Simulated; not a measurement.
# Sc2In2Ag4H2Sn2Au4, a composed functional: a self-consistent calculation at fixed positions

Program: an electronic-structure code (development build), plane waves with its own PAW datasets. The cell is a stack of two films. It was generated, and needn't be a real material.

## Input

Lengths are in Å, energies in eV and positions fractional. Keys for the starting density, mixing and convergence are left out.

```yaml
crystal:
  lattice:
    - [4.645584, -0.011302, 0.001264]
    - [2.313005, 4.04422, -0.000113]
    - [0.004291, -0.00292, 15.98374]
  atoms:
    - { symbol: Sc, position: [0.276014, 0.617615, 0.038397] }
    - { symbol: Sc, position: [0.615863, 0.974276, 0.302294] }
    - { symbol: In, position: [0.941939, 0.298631, 0.165199] }
    - { symbol: In, position: [0.283482, 0.615467, 0.426398] }
    - { symbol: Ag, position: [0.276032, 0.595667, 0.230393] }
    - { symbol: Ag, position: [0.590716, 0.971754, 0.490621] }
    - { symbol: Ag, position: [0.632434, 0.994674, 0.09565] }
    - { symbol: Ag, position: [0.967653, 0.248424, 0.366237] }
    - { symbol: H, position: [0.813331, 0.751221, 0.74952] }
    - { symbol: H, position: [0.107603, 0.111362, 0.965027] }
    - { symbol: Sn, position: [0.176776, 0.041906, 0.632582] }
    - { symbol: Sn, position: [0.497176, 0.368489, 0.849856] }
    - { symbol: Au, position: [0.418565, 0.44537, 0.688259] }
    - { symbol: Au, position: [0.784452, 0.772997, 0.904737] }
    - { symbol: Au, position: [0.814273, 0.724863, 0.579635] }
    - { symbol: Au, position: [0.143739, 0.083289, 0.801791] }
kpoints:
  mp_grid: { grid: [5, 5, 2], shift: [0.0, 0.0, 0.5] }
magnetization:
  spin_polarized: false
scf:
  occupations: { method: fermi_dirac }
  lower_state_search: "off"
hamiltonian:
  pseudopotentials: { kind: paw }
  xc: { exchange: { slater: 0.47, b88: 0.53 }, correlation: pbe }
basis:
  ecutwfc: 420
```

## Result

- Free energy: -109171.1726 eV per cell, -6823.1983 eV per atom (its zero depends on the PAW datasets)
- Energy extrapolated to zero smearing: -109171.0466 eV per cell
- Valence electrons: 230
- k-points at the start of the run: 25
- Spin: not polarised

Electrons near each atom are the smooth valence density's integral over a sphere (radii in Å: Sc 1.40, In 1.40, Ag 1.40, H 0.66, Sn 1.40, Au 1.40). The spheres may overlap, only waves up to 11 Å⁻¹ are summed, and the values aren't ionic charges.

| Atom | Electrons |
|---|---|
| Sc 1 | 9.40 |
| Sc 2 | 9.48 |
| In 3 | 11.51 |
| In 4 | 11.51 |
| Ag 5 | 18.13 |
| Ag 6 | 20.11 |
| Ag 7 | 18.13 |
| Ag 8 | 18.14 |
| H 9 | 0.45 |
| H 10 | 0.49 |
| Sn 11 | 12.37 |
| Sn 12 | 12.41 |
| Au 13 | 17.91 |
| Au 14 | 17.81 |
| Au 15 | 19.61 |
| Au 16 | 17.86 |

Long-wave Fourier components of the smooth valence density, as its integral over the cell times exp(-iG·r), in electrons:

| h k l | d, Å | Re | Im |
|---|---|---|---|
| 0 0 1 | 15.984 | -13.6 | 3.31 |
| 0 0 2 | 7.992 | -8.73 | -0.86 |
| 0 0 3 | 5.328 | -15.4 | 1.49 |
| 0 1 0 | 4.050 | 11.9 | 6.97 |
| 1 0 0 | 4.038 | -10.1 | -0.88 |
| 1 1 0 | 4.021 | -10.9 | 20.1 |
| 0 0 4 | 3.996 | -28.0 | -5.82 |
| 0 1 -1 | 3.926 | -2.95 | -4.36 |
| 0 1 1 | 3.925 | -5.27 | 2.79 |
| 1 0 1 | 3.916 | 3.16 | -3.43 |
| 1 0 -1 | 3.915 | -7.17 | 8.50 |
| 1 1 1 | 3.900 | 12.3 | 7.94 |
| 1 1 -1 | 3.900 | 1.06 | 12.8 |
| 0 1 -2 | 3.613 | 8.47 | 29.0 |

This state isn't known to be the ground state.
